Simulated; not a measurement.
# Li2Pr2O6, r2SCAN +U: a self-consistent calculation at fixed positions

Program: an electronic-structure code (development build), plane waves with its own PAW datasets. The cell is a known structure type with other elements put in, at an estimated volume. It was generated, and needn't be a real material.

## Input

Lengths are in Å, energies in eV and positions fractional. Keys for the starting density, mixing and convergence are left out.

```yaml
crystal:
  lattice:
    - [2.82388455, 4.8911046, 0.0]
    - [-2.82388455, 4.8911046, 0.0]
    - [0.0, -3.26073673, 5.06723753]
  atoms:
    - { symbol: Li, position: [0.3021, 0.3021, 0.9063] }
    - { symbol: Li, position: [0.8021, 0.8021, 0.4063] }
    - { symbol: Pr, position: [0.0192, 0.0192, 0.0576], spin: 2.0 }
    - { symbol: Pr, position: [0.5192, 0.5192, 0.5576], spin: 2.0 }
    - { symbol: O, position: [0.1311, 0.3783, 0.2499] }
    - { symbol: O, position: [0.7405, 0.1311, 0.2499] }
    - { symbol: O, position: [0.3783, 0.7405, 0.2499] }
    - { symbol: O, position: [0.2405, 0.8783, 0.7499] }
    - { symbol: O, position: [0.8783, 0.6311, 0.7499] }
    - { symbol: O, position: [0.6311, 0.2405, 0.7499] }
kpoints:
  mp_grid: { grid: [4, 4, 4], shift: [0.0, 0.0, 0.5] }
magnetization:
  spin_polarized: true
scf:
  occupations: { method: fermi_dirac, width: 0.0381 }
hamiltonian:
  pseudopotentials: { kind: paw }
  xc: r2scan
  hubbard:
    projectors: all-electron-ortho-atomic
    sites: [{ species: Pr, l: f, u_eff: 5.65 }]
basis:
  ecutwfc: 500
```

## Result

- Free energy: -17721.9135 eV per cell, -1772.1914 eV per atom (its zero depends on the PAW datasets)
- Energy extrapolated to zero smearing: -17721.9005 eV per cell
- Valence electrons: 68
- k-points at the start of the run: 10
- Spin: collinear
- Total spin moment of the cell: about 4.0 μB

Electrons near each atom are the smooth valence density's integral over a sphere (radii in Å: Li 1.40, Pr 1.40, O 0.95). The spheres may overlap, only waves up to 11 Å⁻¹ are summed, and the values aren't ionic charges. The spin moments are the program's own, from other spheres that don't overlap.

| Atom | Electrons | Spin moment, μB |
|---|---|---|
| Li 1 | 2.60 | 0.00 |
| Li 2 | 2.60 | 0.00 |
| Pr 3 | 10.75 | 1.13 |
| Pr 4 | 10.75 | 1.13 |
| O 5 | 5.65 | 0.24 |
| O 6 | 5.65 | 0.24 |
| O 7 | 5.65 | 0.24 |
| O 8 | 5.65 | 0.24 |
| O 9 | 5.65 | 0.24 |
| O 10 | 5.65 | 0.24 |

Long-wave Fourier components of the smooth valence density, as its integral over the cell times exp(-iG·r), in electrons:

| h k l | d, Å | Re | Im |
|---|---|---|---|
| 0 1 -1 | 4.113 | 16.2 | 0.08 |
| 1 0 -1 | 4.113 | 16.2 | 0.08 |
| 1 1 0 | 4.113 | 16.2 | -0.08 |
| 0 1 1 | 3.001 | 6.64 | -7.70 |
| 1 0 1 | 3.001 | 6.64 | -7.70 |
| 1 1 -2 | 3.001 | 6.64 | 7.70 |
| 1 2 -1 | 2.824 | 1.26 | 0.00 |
| 1 -1 0 | 2.824 | 1.26 | 0.00 |
| 2 1 -1 | 2.824 | 1.26 | 0.00 |
| 0 0 2 | 2.534 | -16.3 | -2.43 |
| 1 2 0 | 2.467 | 18.5 | 0.03 |
| 1 2 -2 | 2.467 | -18.5 | 0.03 |
| 1 -1 1 | 2.467 | 18.5 | 0.03 |
| 1 -1 -1 | 2.467 | -18.5 | 0.03 |

This state isn't known to be the ground state. An open f shell has many self-consistent states, and a run often ends in a higher one.
